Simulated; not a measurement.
# Pd6Ag10, r2SCAN: a self-consistent calculation at fixed positions

Program: an electronic-structure code (development build), plane waves with its own PAW datasets. The cell is a known structure type with other elements put in, then strained and with its atoms displaced. It was generated, and needn't be a real material.

## Input

Lengths are in Å, energies in eV and positions fractional. Keys for the starting density, mixing and convergence are left out.

```yaml
crystal:
  lattice:
    - [-0.011236, 0.008814, 5.053414]
    - [4.978898, -5.079287, 2.506612]
    - [4.980317, 5.06947, -2.529134]
  atoms:
    - { symbol: Pd, position: [0.6333, 0.511064, 0.833989] }
    - { symbol: Pd, position: [0.183521, 0.17878, 0.499512] }
    - { symbol: Pd, position: [0.312662, 0.510255, 0.159471] }
    - { symbol: Pd, position: [0.818123, 0.83911, 0.511393] }
    - { symbol: Pd, position: [0.268746, 0.997409, 0.019181] }
    - { symbol: Pd, position: [0.748698, 0.005406, 0.994711] }
    - { symbol: Ag, position: [0.213201, 0.870165, 0.305385] }
    - { symbol: Ag, position: [0.10213, 0.714615, 0.867858] }
    - { symbol: Ag, position: [0.777336, 0.143482, 0.710481] }
    - { symbol: Ag, position: [0.923381, 0.30645, 0.155076] }
    - { symbol: Ag, position: [0.254704, 0.306924, 0.849423] }
    - { symbol: Ag, position: [0.441615, 0.858302, 0.715736] }
    - { symbol: Ag, position: [0.738675, 0.697321, 0.134772] }
    - { symbol: Ag, position: [0.587853, 0.14616, 0.291527] }
    - { symbol: Ag, position: [0.769084, 0.494011, 0.503447] }
    - { symbol: Ag, position: [0.235368, 0.505583, 0.489085] }
kpoints:
  mp_grid: { grid: [4, 3, 3], shift: [0.5, 0.0, 0.5] }
magnetization:
  spin_polarized: false
scf:
  occupations: { method: fermi_dirac }
  lower_state_search: "off"
hamiltonian:
  pseudopotentials: { kind: paw }
  xc: r2scan
basis:
  ecutwfc: 500
```

## Result

- Free energy: -117951.9026 eV per cell, -7371.9939 eV per atom (its zero depends on the PAW datasets)
- Energy extrapolated to zero smearing: -117951.8367 eV per cell
- Valence electrons: 298
- k-points at the start of the run: 18
- Spin: not polarised

Electrons near each atom are the smooth valence density's integral over a sphere (radii in Å: Pd 1.40, Ag 1.40). The spheres may overlap, only waves up to 11 Å⁻¹ are summed, and the values aren't ionic charges.

| Atom | Electrons |
|---|---|
| Pd 1 | 17.41 |
| Pd 2 | 17.45 |
| Pd 3 | 17.40 |
| Pd 4 | 17.36 |
| Pd 5 | 17.65 |
| Pd 6 | 17.66 |
| Ag 7 | 18.19 |
| Ag 8 | 18.27 |
| Ag 9 | 18.20 |
| Ag 10 | 18.19 |
| Ag 11 | 18.17 |
| Ag 12 | 18.22 |
| Ag 13 | 18.23 |
| Ag 14 | 18.20 |
| Ag 15 | 18.28 |
| Ag 16 | 18.33 |

Long-wave Fourier components of the smooth valence density, as its integral over the cell times exp(-iG·r), in electrons:

| h k l | d, Å | Re | Im |
|---|---|---|---|
| 0 1 0 | 7.118 | 3.78 | 0.52 |
| 0 0 1 | 7.104 | 7.15 | -0.55 |
| 0 1 -1 | 5.079 | 11.6 | 4.06 |
| 0 1 1 | 4.980 | 6.03 | 5.62 |
| 1 0 0 | 4.531 | 1.20 | -2.05 |
| 1 1 -1 | 4.518 | 6.03 | -0.81 |
| 1 0 -1 | 4.515 | -1.18 | 5.06 |
| 1 1 0 | 4.498 | -5.00 | 1.67 |
| 0 2 0 | 3.559 | 10.5 | 1.92 |
| 0 0 2 | 3.552 | 7.20 | 0.54 |
| 1 -1 0 | 3.381 | -3.12 | 6.58 |
| 1 0 1 | 3.371 | -7.84 | -8.01 |
| 1 1 -2 | 3.368 | -8.87 | -6.55 |
| 1 2 -1 | 3.364 | 7.60 | 1.42 |

This state isn't known to be the ground state.
